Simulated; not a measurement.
# CRuDy2, r2SCAN: a self-consistent calculation at fixed positions

Program: an electronic-structure code (development build), plane waves with its own PAW datasets. The cell is disordered. It was generated, and needn't be a real material.

## Input

Lengths are in Å, energies in eV and positions fractional. Keys for the starting density, mixing and convergence are left out.

```yaml
crystal:
  lattice:
    - [5.087041, -0.490082, -0.212736]
    - [-0.451214, 4.969444, -0.364757]
    - [-0.549504, 0.01009, 3.226739]
  atoms:
    - { symbol: C, position: [0.342788, 0.481294, 0.934574] }
    - { symbol: Ru, position: [0.293287, 0.132475, 0.403198] }
    - { symbol: Dy, position: [0.003473, 0.565074, 0.330809] }
    - { symbol: Dy, position: [0.795432, 0.008781, 0.792195] }
kpoints:
  mp_grid: { grid: [4, 4, 6], shift: [0.0, 0.0, 0.5] }
magnetization:
  spin_polarized: false
scf:
  occupations: { method: fermi_dirac }
  lower_state_search: standard
hamiltonian:
  pseudopotentials: { kind: paw }
  xc: r2scan
basis:
  ecutwfc: 500
```

## Result

- Free energy: -27366.4339 eV per cell, -6841.6085 eV per atom (its zero depends on the PAW datasets)
- Energy extrapolated to zero smearing: -27366.1664 eV per cell
- Valence electrons: 60
- k-points at the start of the run: 48
- Spin: not polarised

Electrons near each atom are the smooth valence density's integral over a sphere (radii in Å: C 1.06, Ru 1.40, Dy 1.40). The spheres may overlap, only waves up to 11 Å⁻¹ are summed, and the values aren't ionic charges.

| Atom | Electrons |
|---|---|
| C 1 | 3.39 |
| Ru 2 | 15.05 |
| Dy 3 | 18.11 |
| Dy 4 | 18.03 |

Long-wave Fourier components of the smooth valence density, as its integral over the cell times exp(-iG·r), in electrons:

| h k l | d, Å | Re | Im |
|---|---|---|---|
| 1 0 0 | 4.904 | 15.6 | -0.24 |
| 0 1 0 | 4.897 | 6.88 | -4.48 |
| 1 -1 0 | 3.869 | -2.15 | 1.14 |
| 0 0 1 | 3.187 | -9.03 | -3.69 |
| 1 1 0 | 3.167 | -15.3 | 15.5 |
| 1 0 -1 | 2.993 | 12.2 | 15.8 |
| 0 1 -1 | 2.796 | 0.49 | -13.9 |
| 1 -1 -1 | 2.590 | 22.1 | 2.59 |
| 0 1 1 | 2.562 | 2.69 | 18.3 |
| 1 1 -1 | 2.519 | 21.2 | -11.7 |
| 2 0 0 | 2.452 | -5.40 | 10.7 |
| 0 2 0 | 2.449 | 19.1 | -16.4 |
| 1 0 1 | 2.437 | -17.3 | 1.84 |
| 2 -1 0 | 2.390 | -25.4 | -2.26 |

This state isn't known to be the ground state.
